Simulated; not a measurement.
# Cu2C2F6, PBE +U: a self-consistent calculation at fixed positions

Program: an electronic-structure code (development build), plane waves with its own PAW datasets. The cell is a known structure type with other elements put in, at an estimated volume. It was generated, and needn't be a real material.

## Input

Lengths are in Å, energies in eV and positions fractional. Keys for the starting density, mixing and convergence are left out.

```yaml
crystal:
  lattice:
    - [5.03092824, 0.0, 0.0]
    - [-2.51546412, 4.35691403, 0.0]
    - [0.0, -2.90460573, 5.41275822]
  atoms:
    - { symbol: Cu, position: [0.0, 0.0, 0.0], spin: 1.0 }
    - { symbol: Cu, position: [0.5, 0.0, 0.5], spin: -1.0 }
    - { symbol: C, position: [0.25, 0.5, 0.75] }
    - { symbol: C, position: [0.75, 0.5, 0.25] }
    - { symbol: F, position: [0.5181, 0.5, 0.75] }
    - { symbol: F, position: [0.25, 0.7681, 0.75] }
    - { symbol: F, position: [0.9819, 0.2319, 0.75] }
    - { symbol: F, position: [0.4819, 0.5, 0.25] }
    - { symbol: F, position: [0.75, 0.2319, 0.25] }
    - { symbol: F, position: [0.0181, 0.7681, 0.25] }
kpoints:
  mp_grid: { grid: [4, 5, 4], shift: [0.5, 0.5, 0.0] }
magnetization:
  spin_polarized: true
scf:
  occupations: { method: fermi_dirac }
hamiltonian:
  pseudopotentials: { kind: paw }
  xc: pbe
  hubbard: { projectors: atomic, sites: [{ species: Cu, l: d, u_eff: 1.6 }] }
basis:
  ecutwfc: 420
```

## Result

- Free energy: -18584.2313 eV per cell, -1858.4231 eV per atom (its zero depends on the PAW datasets)
- Energy extrapolated to zero smearing: -18584.1978 eV per cell
- Valence electrons: 88
- k-points at the start of the run: 40 (the crystal's symmetry wasn't imposed)
- Spin: collinear
- Total spin moment of the cell: about 0.0 μB

Electrons near each atom are the smooth valence density's integral over a sphere (radii in Å: Cu 1.40, C 1.06, F 0.96). The spheres may overlap, only waves up to 11 Å⁻¹ are summed, and the values aren't ionic charges. The spin moments are the program's own, from other spheres that don't overlap.

| Atom | Electrons | Spin moment, μB |
|---|---|---|
| Cu 1 | 18.18 | 0.00 |
| Cu 2 | 18.18 | 0.00 |
| C 3 | 5.31 | -0.35 |
| C 4 | 5.31 | 0.35 |
| F 5 | 6.84 | -0.07 |
| F 6 | 6.84 | -0.07 |
| F 7 | 6.84 | -0.07 |
| F 8 | 6.84 | 0.07 |
| F 9 | 6.84 | 0.07 |
| F 10 | 6.84 | 0.07 |

Long-wave Fourier components of the smooth valence density, as its integral over the cell times exp(-iG·r), in electrons:

| h k l | d, Å | Re | Im |
|---|---|---|---|
| 0 1 0 | 3.839 | 17.7 | 0.00 |
| 1 0 -1 | 3.839 | 17.7 | 0.00 |
| 1 -1 1 | 3.839 | 17.7 | 0.00 |
| 1 0 1 | 2.970 | 41.3 | 0.00 |
| 1 -1 -1 | 2.970 | 41.3 | 0.00 |
| 0 1 -2 | 2.970 | 41.3 | 0.00 |
| 0 0 2 | 2.706 | -5.57 | 0.00 |
| 1 1 -1 | 2.515 | 18.7 | 0.00 |
| 1 -2 1 | 2.515 | 18.7 | 0.00 |
| 2 -1 0 | 2.515 | 18.7 | 0.00 |
| 1 1 0 | 2.281 | 19.8 | 0.00 |
| 1 -2 0 | 2.281 | -19.8 | 0.00 |
| 1 1 -2 | 2.281 | -19.8 | 0.00 |
| 1 -2 2 | 2.281 | 19.8 | 0.00 |

This state isn't known to be the ground state.
